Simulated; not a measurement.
# F6KAgCs2, r2SCAN: a self-consistent calculation at fixed positions

Program: an electronic-structure code (development build), plane waves with its own PAW datasets. The cell is strained, with displaced atoms. It was generated, and needn't be a real material.

## Input

Lengths are in Å, energies in eV and positions fractional. Keys for the starting density, mixing and convergence are left out.

```yaml
crystal:
  lattice:
    - [0.037456, 4.484023, 4.34073]
    - [4.563584, -0.06671, 4.444896]
    - [4.510969, 4.535573, -0.014095]
  atoms:
    - { symbol: F, position: [0.769742, 0.231049, 0.226194] }
    - { symbol: F, position: [0.225958, 0.760322, 0.233133] }
    - { symbol: F, position: [0.23932, 0.761922, 0.774169] }
    - { symbol: F, position: [0.787285, 0.22671, 0.767593] }
    - { symbol: F, position: [0.230216, 0.234884, 0.766518] }
    - { symbol: F, position: [0.760886, 0.775291, 0.224368] }
    - { symbol: K, position: [0.503923, 0.498841, 0.502207] }
    - { symbol: Ag, position: [0.993505, 0.001342, 0.003842] }
    - { symbol: Cs, position: [0.24308, 0.250469, 0.251667] }
    - { symbol: Cs, position: [0.744797, 0.754124, 0.754885] }
kpoints:
  mp_grid: { grid: [4, 4, 4], shift: [0.5, 0.5, 0.0] }
magnetization:
  spin_polarized: false
scf:
  occupations: { method: gaussian, width: 0.028 }
  lower_state_search: "off"
hamiltonian:
  pseudopotentials: { kind: paw }
  xc: r2scan
basis:
  ecutwfc: 500
```

## Result

- Free energy: -25382.1881 eV per cell, -2538.2188 eV per atom (its zero depends on the PAW datasets)
- Energy extrapolated to zero smearing: -25382.1841 eV per cell
- Valence electrons: 88
- k-points at the start of the run: 32
- Spin: not polarised

Electrons near each atom are the smooth valence density's integral over a sphere (radii in Å: F 0.96, K 1.40, Ag 1.40, Cs 1.40). The spheres may overlap, only waves up to 11 Å⁻¹ are summed, and the values aren't ionic charges.

| Atom | Electrons |
|---|---|
| F 1 | 6.71 |
| F 2 | 6.69 |
| F 3 | 6.69 |
| F 4 | 6.71 |
| F 5 | 6.69 |
| F 6 | 6.71 |
| K 7 | 7.99 |
| Ag 8 | 18.26 |
| Cs 9 | 6.69 |
| Cs 10 | 6.69 |

Long-wave Fourier components of the smooth valence density, as the integral over the cell of the density times exp(-iG·r), in electrons:

| h k l | d, Å | Re | Im |
|---|---|---|---|
| 0 1 0 | 5.267 | 13.4 | -0.14 |
| 0 0 1 | 5.184 | 14.2 | -0.24 |
| 1 1 1 | 5.163 | 14.3 | 0.34 |
| 1 0 0 | 5.104 | 14.0 | 0.68 |
| 1 0 1 | 4.542 | 24.7 | 0.69 |
| 0 1 1 | 4.518 | 24.5 | 0.02 |
| 1 1 0 | 4.398 | 24.4 | 0.09 |
| 1 -1 0 | 3.208 | 14.4 | 2.97 |
| 0 1 -1 | 3.202 | 14.4 | 0.82 |
| 1 1 2 | 3.198 | 14.6 | 0.19 |
| 1 2 1 | 3.184 | 14.1 | 0.14 |
| 1 0 -1 | 3.120 | 13.7 | 1.01 |
| 2 1 1 | 3.119 | 14.2 | 0.07 |
| 1 -1 1 | 2.757 | 5.02 | 0.99 |

This state isn't known to be the ground state.
